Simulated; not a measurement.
# ZnS, a composed functional: a self-consistent calculation at fixed positions

Program: an electronic-structure code (development build), plane waves with its own PAW datasets. The cell is a known structure type with other elements put in, at an estimated volume. It was generated, and needn't be a real material.

## Input

Lengths are in Å, energies in eV and positions fractional. Keys for the starting density, mixing and convergence are left out.

```yaml
crystal:
  lattice:
    - [3.425288, 0.0, 0.0]
    - [0.0, 3.425288, 0.0]
    - [0.0, 0.0, 3.425288]
  atoms:
    - { symbol: Zn, position: [0.5, 0.5, 0.5] }
    - { symbol: S, position: [0.0, 0.0, 0.0] }
kpoints:
  mp_grid: { grid: [3, 3, 3], shift: [0, 0, 0] }
magnetization:
  spin_polarized: false
scf:
  occupations: { method: fermi_dirac }
hamiltonian:
  pseudopotentials: { kind: paw }
  xc:
    exchange: pbe
    correlation: pbe
    exx: [{ coeff: 0.363, omega: 0.623 }, { coeff: 0.11 }]
basis:
  ecutwfc: 420
```

## Result

The hybrid ran on the mesh above. Its free energy and density were then corrected to a 5×5×5 mesh, by adding the change that a PBE run showed between the two meshes.

- Free energy: -4221.1730 eV per cell, -2110.5865 eV per atom (its zero depends on the PAW datasets)
- Valence electrons: 18
- k-points at the start of the run: 4
- Spin: not polarised

Electrons near each atom are the smooth valence density's integral over a sphere (radii in Å: Zn 1.40, S 1.32). The spheres may overlap, only waves up to 11 Å⁻¹ are summed, and the values aren't ionic charges.

| Atom | Electrons |
|---|---|
| Zn 1 | 10.64 |
| S 2 | 5.07 |

Long-wave Fourier components of the smooth valence density, as its integral over the cell times exp(-iG·r), in electrons:

| h k l | d, Å | Re | Im |
|---|---|---|---|
| 0 0 1 | 3.425 | -5.71 | 0.00 |
| 0 1 0 | 3.425 | -5.71 | 0.00 |
| 1 0 0 | 3.425 | -5.71 | 0.00 |
| 0 1 1 | 2.422 | 8.98 | 0.00 |
| 0 1 -1 | 2.422 | 8.98 | 0.00 |
| 1 0 1 | 2.422 | 8.98 | 0.00 |
| 1 0 -1 | 2.422 | 8.98 | 0.00 |
| 1 1 0 | 2.422 | 8.98 | 0.00 |
| 1 -1 0 | 2.422 | 8.98 | 0.00 |
| 1 1 1 | 1.978 | -5.76 | 0.00 |
| 1 1 -1 | 1.978 | -5.76 | 0.00 |
| 1 -1 1 | 1.978 | -5.76 | 0.00 |
| 1 -1 -1 | 1.978 | -5.76 | 0.00 |
| 0 0 2 | 1.713 | 5.94 | 0.00 |

This state isn't known to be the ground state.
